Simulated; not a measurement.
# Ni2As4, r2SCAN: a self-consistent calculation at fixed positions

Program: an electronic-structure code (development build), plane waves with its own PAW datasets. The cell is strained, with displaced atoms. It was generated, and needn't be a real material.

## Input

Lengths are in Å, energies in eV and positions fractional. Keys for the starting density, mixing and convergence are left out.

```yaml
crystal:
  lattice:
    - [4.819455, 0.000673, -0.030196]
    - [0.00082, 5.635845, 0.059613]
    - [-0.02249, 0.036457, 3.512463]
  atoms:
    - { symbol: Ni, position: [0.994091, 0.006305, 0.982073] }
    - { symbol: Ni, position: [0.500532, 0.481846, 0.490116] }
    - { symbol: As, position: [0.202962, 0.376354, 0.002507] }
    - { symbol: As, position: [0.800577, 0.625889, 0.016642] }
    - { symbol: As, position: [0.695321, 0.147822, 0.520188] }
    - { symbol: As, position: [0.285572, 0.857561, 0.485887] }
kpoints:
  mp_grid: { grid: [4, 3, 5], shift: [0.0, 0.0, 0.5] }
magnetization:
  spin_polarized: false
scf:
  occupations: { method: fermi_dirac }
  lower_state_search: "off"
hamiltonian:
  pseudopotentials: { kind: paw }
  xc: r2scan
basis:
  ecutwfc: 500
```

## Result

- Free energy: -31150.0998 eV per cell, -5191.6833 eV per atom (its zero depends on the PAW datasets)
- Energy extrapolated to zero smearing: -31150.0575 eV per cell
- Valence electrons: 96
- k-points at the start of the run: 31
- Spin: not polarised

Electrons near each atom are the smooth valence density's integral over a sphere (radii in Å: Ni 1.38, As 1.40). The spheres may overlap, only waves up to 11 Å⁻¹ are summed, and the values aren't ionic charges.

| Atom | Electrons |
|---|---|
| Ni 1 | 18.14 |
| Ni 2 | 18.41 |
| As 3 | 14.29 |
| As 4 | 14.21 |
| As 5 | 14.36 |
| As 6 | 14.14 |

Long-wave Fourier components of the smooth valence density, as the integral over the cell of the density times exp(-iG·r), in electrons:

| h k l | d, Å | Re | Im |
|---|---|---|---|
| 0 1 0 | 5.635 | -2.40 | -2.68 |
| 1 0 0 | 4.819 | 0.55 | 0.14 |
| 1 1 0 | 3.663 | 22.8 | 2.53 |
| 1 -1 0 | 3.662 | 19.0 | -2.26 |
| 0 0 1 | 3.512 | 0.00 | -0.16 |
| 0 1 1 | 3.009 | 2.96 | 4.69 |
| 0 1 -1 | 2.953 | -1.53 | -2.16 |
| 1 0 -1 | 2.855 | 39.0 | -1.07 |
| 1 0 1 | 2.821 | 36.3 | 2.43 |
| 0 2 0 | 2.817 | 21.3 | 2.13 |
| 1 -1 -1 | 2.564 | 26.3 | 3.96 |
| 1 1 1 | 2.540 | -27.9 | 0.18 |
| 1 1 -1 | 2.530 | -24.2 | -3.24 |
| 1 -1 1 | 2.506 | 22.7 | 3.45 |

This state isn't known to be the ground state. Spin polarisation was switched off, and a magnetic state may lie much lower.
